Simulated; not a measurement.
# KIr3O8, r2SCAN: a self-consistent calculation at fixed positions

Program: an electronic-structure code (development build), plane waves with its own PAW datasets. The cell is a crystal's, with a point defect. It was generated, and needn't be a real material.

## Input

Lengths are in Å, energies in eV and positions fractional. Keys for the starting density, mixing and convergence are left out.

```yaml
crystal:
  lattice:
    - [0.015588, -0.027071, 3.122987]
    - [4.692665, -5.054414, 1.629548]
    - [4.938767, 5.316104, -1.579814]
  atoms:
    - { symbol: K, position: [0.544248, 0.991905, 0.99613] }
    - { symbol: Ir, position: [0.208775, 0.201633, 0.53314] }
    - { symbol: Ir, position: [0.830056, 0.82106, 0.49446] }
    - { symbol: Ir, position: [0.605231, 0.509217, 0.814585] }
    - { symbol: O, position: [0.569046, 0.290769, 0.397997] }
    - { symbol: O, position: [0.849252, 0.601359, 0.279116] }
    - { symbol: O, position: [0.456035, 0.709347, 0.603488] }
    - { symbol: O, position: [0.144395, 0.413555, 0.68756] }
    - { symbol: O, position: [0.805539, 0.038484, 0.629747] }
    - { symbol: O, position: [0.856782, 0.366842, 0.040018] }
    - { symbol: O, position: [0.191848, 0.950892, 0.322876] }
    - { symbol: O, position: [0.169584, 0.653067, 0.9676] }
kpoints:
  mp_grid: { grid: [6, 3, 3], shift: [0.5, 0.5, 0.5] }
magnetization:
  spin_polarized: false
scf:
  occupations: { method: fermi_dirac }
  lower_state_search: "off"
hamiltonian:
  pseudopotentials: { kind: paw }
  xc: r2scan
basis:
  ecutwfc: 500
```

## Result

- Free energy: -41920.0952 eV per cell, -3493.3413 eV per atom (its zero depends on the PAW datasets)
- Energy extrapolated to zero smearing: -41919.9632 eV per cell
- Valence electrons: 108
- k-points at the start of the run: 27
- Spin: not polarised

Electrons near each atom are the smooth valence density's integral over a sphere (radii in Å: K 1.40, Ir 1.40, O 0.95). The spheres may overlap, only waves up to 11 Å⁻¹ are summed, and the values aren't ionic charges.

| Atom | Electrons |
|---|---|
| K 1 | 7.83 |
| Ir 2 | 16.78 |
| Ir 3 | 16.76 |
| Ir 4 | 16.57 |
| O 5 | 5.62 |
| O 6 | 5.30 |
| O 7 | 5.78 |
| O 8 | 6.05 |
| O 9 | 5.96 |
| O 10 | 5.41 |
| O 11 | 5.57 |
| O 12 | 5.54 |

Long-wave Fourier components of the smooth valence density, as its integral over the cell times exp(-iG·r), in electrons:

| h k l | d, Å | Re | Im |
|---|---|---|---|
| 0 0 1 | 7.233 | -23.7 | 14.9 |
| 0 1 0 | 6.863 | -4.81 | 1.76 |
| 0 1 -1 | 5.166 | -18.4 | 14.5 |
| 0 1 1 | 4.811 | -13.4 | -9.62 |
| 0 0 2 | 3.617 | 19.8 | 1.61 |
| 0 2 0 | 3.432 | 1.72 | 2.06 |
| 0 1 -2 | 3.298 | 22.2 | 6.31 |
| 0 2 -1 | 3.190 | 19.6 | -10.4 |
| 0 1 2 | 3.110 | 12.2 | -8.16 |
| 0 2 1 | 3.018 | 24.7 | 5.20 |
| 1 1 -1 | 3.003 | 8.61 | -10.1 |
| 1 1 0 | 2.979 | -6.71 | -2.77 |
| 1 0 0 | 2.975 | -0.44 | 6.60 |
| 1 0 -1 | 2.961 | -6.90 | 10.5 |

This state isn't known to be the ground state.
